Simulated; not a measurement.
# Si2Au, r2SCAN with spin-orbit coupling: a self-consistent calculation at fixed positions

Program: an electronic-structure code (development build), plane waves with its own PAW datasets. The cell is a known structure type with other elements put in, at an estimated volume. It was generated, and needn't be a real material.

## Input

Lengths are in Å, energies in eV and positions fractional. Keys for the starting density, mixing and convergence are left out.

```yaml
crystal:
  lattice:
    - [3.710038, 0.0, 0.0]
    - [-1.855019, 3.212988, 0.0]
    - [0.0, 0.0, 4.159024]
  atoms:
    - { symbol: Si, position: [0.3333, 0.6667, 0.5] }
    - { symbol: Si, position: [0.6666, 0.3333, 0.5] }
    - { symbol: Au, position: [0.0, 0.0, 0.0] }
kpoints:
  mp_grid: { grid: [6, 6, 4], shift: [0.0, 0.0, 0.0] }
magnetization:
  noncollinear: true
  spin_orbit: true
scf:
  occupations: { method: fermi_dirac }
hamiltonian:
  pseudopotentials: { kind: paw_fr }
  xc: r2scan
basis:
  ecutwfc: 500
```

## Result

- Free energy: -14414.1886 eV per cell, -4804.7295 eV per atom (its zero depends on the PAW datasets)
- Energy extrapolated to zero smearing: -14414.1614 eV per cell
- Valence electrons: 27
- k-points at the start of the run: 39
- Spin: spinor wavefunctions, with every site's spin moment under 0.01 μB

Electrons near each atom are the smooth valence density's integral over a sphere (radii in Å: Si 1.40, Au 1.40). The spheres may overlap, only waves up to 11 Å⁻¹ are summed, and the values aren't ionic charges.

| Atom | Electrons |
|---|---|
| Si 1 | 3.94 |
| Si 2 | 3.94 |
| Au 3 | 17.82 |

Long-wave Fourier components of the smooth valence density, as its integral over the cell times exp(-iG·r), in electrons:

| h k l | d, Å | Re | Im |
|---|---|---|---|
| 0 0 1 | 4.159 | 10.5 | 0.00 |
| 0 1 0 | 3.213 | 11.1 | 0.00 |
| 1 0 0 | 3.213 | 11.1 | 0.00 |
| 1 -1 0 | 3.213 | 11.1 | 0.00 |
| 0 1 1 | 2.543 | 10.5 | 0.00 |
| 0 1 -1 | 2.543 | 10.5 | 0.00 |
| 1 0 1 | 2.543 | 10.5 | 0.00 |
| 1 0 -1 | 2.543 | 10.5 | 0.00 |
| 1 -1 1 | 2.543 | 10.5 | 0.00 |
| 1 -1 -1 | 2.543 | 10.5 | 0.00 |
| 0 0 2 | 2.079 | 8.03 | 0.00 |
| 1 1 0 | 1.855 | 5.77 | 0.00 |
| 1 -2 0 | 1.855 | 5.77 | 0.00 |
| 2 -1 0 | 1.855 | 5.77 | 0.00 |

This state isn't known to be the ground state.
